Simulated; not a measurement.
# Au3NiGa4, a composed functional: a self-consistent calculation at fixed positions

Program: an electronic-structure code (development build), plane waves with its own PAW datasets. The cell is a crystal's, with a point defect. It was generated, and needn't be a real material.

## Input

Lengths are in Å, energies in eV and positions fractional. Keys for the starting density, mixing and convergence are left out.

```yaml
crystal:
  lattice:
    - [6.422829, -0.083752, 0.043831]
    - [-0.08205, 6.18022, 0.020769]
    - [0.02344, 0.011337, 3.411595]
  atoms:
    - { symbol: Au, position: [0.156573, 0.014127, 0.185558] }
    - { symbol: Ni, position: [0.832089, 0.978443, 0.766331] }
    - { symbol: Au, position: [0.683073, 0.528052, 0.732016] }
    - { symbol: Au, position: [0.30235, 0.530928, 0.226871] }
    - { symbol: Ga, position: [0.577057, 0.184096, 0.258715] }
    - { symbol: Ga, position: [0.419576, 0.823634, 0.75952] }
    - { symbol: Ga, position: [0.088314, 0.305406, 0.743195] }
    - { symbol: Ga, position: [0.914742, 0.697723, 0.187943] }
kpoints:
  mp_grid: { grid: [3, 3, 5], shift: [0.0, 0.5, 0.5] }
magnetization:
  spin_polarized: false
scf:
  occupations: { method: gaussian, width: 0.043 }
  lower_state_search: "off"
hamiltonian:
  pseudopotentials: { kind: paw }
  xc: { exchange: b88, correlation: lyp }
basis:
  ecutwfc: 420
```

## Result

- Free energy: -60547.9777 eV per cell, -7568.4972 eV per atom (its zero depends on the PAW datasets)
- Energy extrapolated to zero smearing: -60547.9759 eV per cell
- Valence electrons: 127
- k-points at the start of the run: 23
- Spin: not polarised

Electrons near each atom are the smooth valence density's integral over a sphere (radii in Å: Au 1.40, Ni 1.38, Ga 1.40). The spheres may overlap, only waves up to 11 Å⁻¹ are summed, and the values aren't ionic charges.

| Atom | Electrons |
|---|---|
| Au 1 | 18.11 |
| Ni 2 | 17.62 |
| Au 3 | 18.01 |
| Au 4 | 18.05 |
| Ga 5 | 11.91 |
| Ga 6 | 12.20 |
| Ga 7 | 12.25 |
| Ga 8 | 12.40 |

Long-wave Fourier components of the smooth valence density, as its integral over the cell times exp(-iG·r), in electrons:

| h k l | d, Å | Re | Im |
|---|---|---|---|
| 1 0 0 | 6.421 | 4.72 | -0.40 |
| 0 1 0 | 6.178 | 2.49 | 6.80 |
| 1 -1 0 | 4.512 | 16.7 | 2.63 |
| 1 1 0 | 4.394 | 8.69 | 0.17 |
| 0 0 1 | 3.411 | 10.4 | 3.23 |
| 2 0 0 | 3.210 | -11.1 | -0.93 |
| 0 2 0 | 3.089 | 21.4 | -6.28 |
| 1 0 1 | 3.030 | -19.0 | -3.72 |
| 1 0 -1 | 2.995 | 30.5 | -4.27 |
| 0 1 1 | 2.995 | 2.17 | 7.12 |
| 0 1 -1 | 2.978 | 7.22 | 1.74 |
| 2 -1 0 | 2.880 | 37.0 | 6.80 |
| 2 1 0 | 2.818 | -23.9 | -0.41 |
| 1 -2 0 | 2.813 | -3.96 | -1.74 |

This state isn't known to be the ground state.
